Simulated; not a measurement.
# Tl2Bi2S4, PBE: a self-consistent calculation at fixed positions

Program: an electronic-structure code (development build), plane waves with its own PAW datasets. The cell is strained, with displaced atoms. It was generated, and needn't be a real material.

## Input

Lengths are in Å, energies in eV and positions fractional. Keys for the starting density, mixing and convergence are left out.

```yaml
crystal:
  lattice:
    - [6.006233, 3.484097, -0.017613]
    - [-2.002634, 3.485061, 0.04109]
    - [1.949937, 1.215548, 7.143436]
  atoms:
    - { symbol: Tl, position: [0.003174, 0.522169, 0.500978], spin: 0.125 }
    - { symbol: Tl, position: [0.498579, 0.011045, 0.502177], spin: 0.125 }
    - { symbol: Bi, position: [0.987367, 0.004647, 0.995519], spin: 0.125 }
    - { symbol: Bi, position: [0.501219, 0.485856, 0.982946], spin: 0.125 }
    - { symbol: S, position: [0.225933, 0.525341, 0.817867], spin: 0.125 }
    - { symbol: S, position: [0.756709, 0.97055, 0.781712], spin: 0.125 }
    - { symbol: S, position: [0.25783, 0.9929, 0.230964], spin: 0.125 }
    - { symbol: S, position: [0.759768, 0.526744, 0.22467], spin: 0.125 }
kpoints:
  mp_grid: { grid: [3, 5, 3], shift: [0.0, 0.5, 0.0] }
magnetization:
  spin_polarized: true
scf:
  occupations: { method: fermi_dirac, width: 0.0366 }
hamiltonian:
  pseudopotentials: { kind: paw }
  xc: pbe
basis:
  ecutwfc: 420
total_charge: -1.0
```

## Result

- Free energy: -51282.2067 eV per cell, -6410.2758 eV per atom (its zero depends on the PAW datasets)
- Energy extrapolated to zero smearing: -51282.2003 eV per cell
- Valence electrons: 81
- k-points at the start of the run: 23
- Spin: collinear, with every site's spin moment under 0.01 μB

Electrons near each atom are the smooth valence density's integral over a sphere (radii in Å: Tl 1.40, Bi 1.40, S 1.32). The spheres may overlap, only waves up to 11 Å⁻¹ are summed, and the values aren't ionic charges.

| Atom | Electrons |
|---|---|
| Tl 1 | 11.27 |
| Tl 2 | 11.24 |
| Bi 3 | 12.83 |
| Bi 4 | 12.78 |
| S 5 | 5.42 |
| S 6 | 5.38 |
| S 7 | 5.28 |
| S 8 | 5.32 |

Long-wave Fourier components of the smooth valence density, as its integral over the cell times exp(-iG·r), in electrons:

| h k l | d, Å | Re | Im |
|---|---|---|---|
| 0 0 1 | 7.148 | 7.88 | 1.44 |
| 1 0 0 | 6.616 | 1.01 | 0.82 |
| 1 0 1 | 5.815 | -0.09 | 0.30 |
| 1 0 -1 | 4.254 | 0.69 | 0.71 |
| 0 1 0 | 4.019 | 0.11 | 1.54 |
| 1 0 2 | 3.641 | 1.10 | -1.20 |
| 0 0 2 | 3.574 | 22.6 | 4.07 |
| 0 1 1 | 3.534 | -1.10 | -1.67 |
| 0 1 -1 | 3.473 | -0.52 | -0.66 |
| 1 -1 0 | 3.438 | 1.87 | -1.64 |
| 1 1 0 | 3.431 | 0.97 | 2.90 |
| 2 0 1 | 3.424 | 0.41 | 2.92 |
| 1 1 1 | 3.329 | 20.2 | 1.81 |
| 2 0 0 | 3.308 | 20.3 | 1.08 |

This state isn't known to be the ground state.
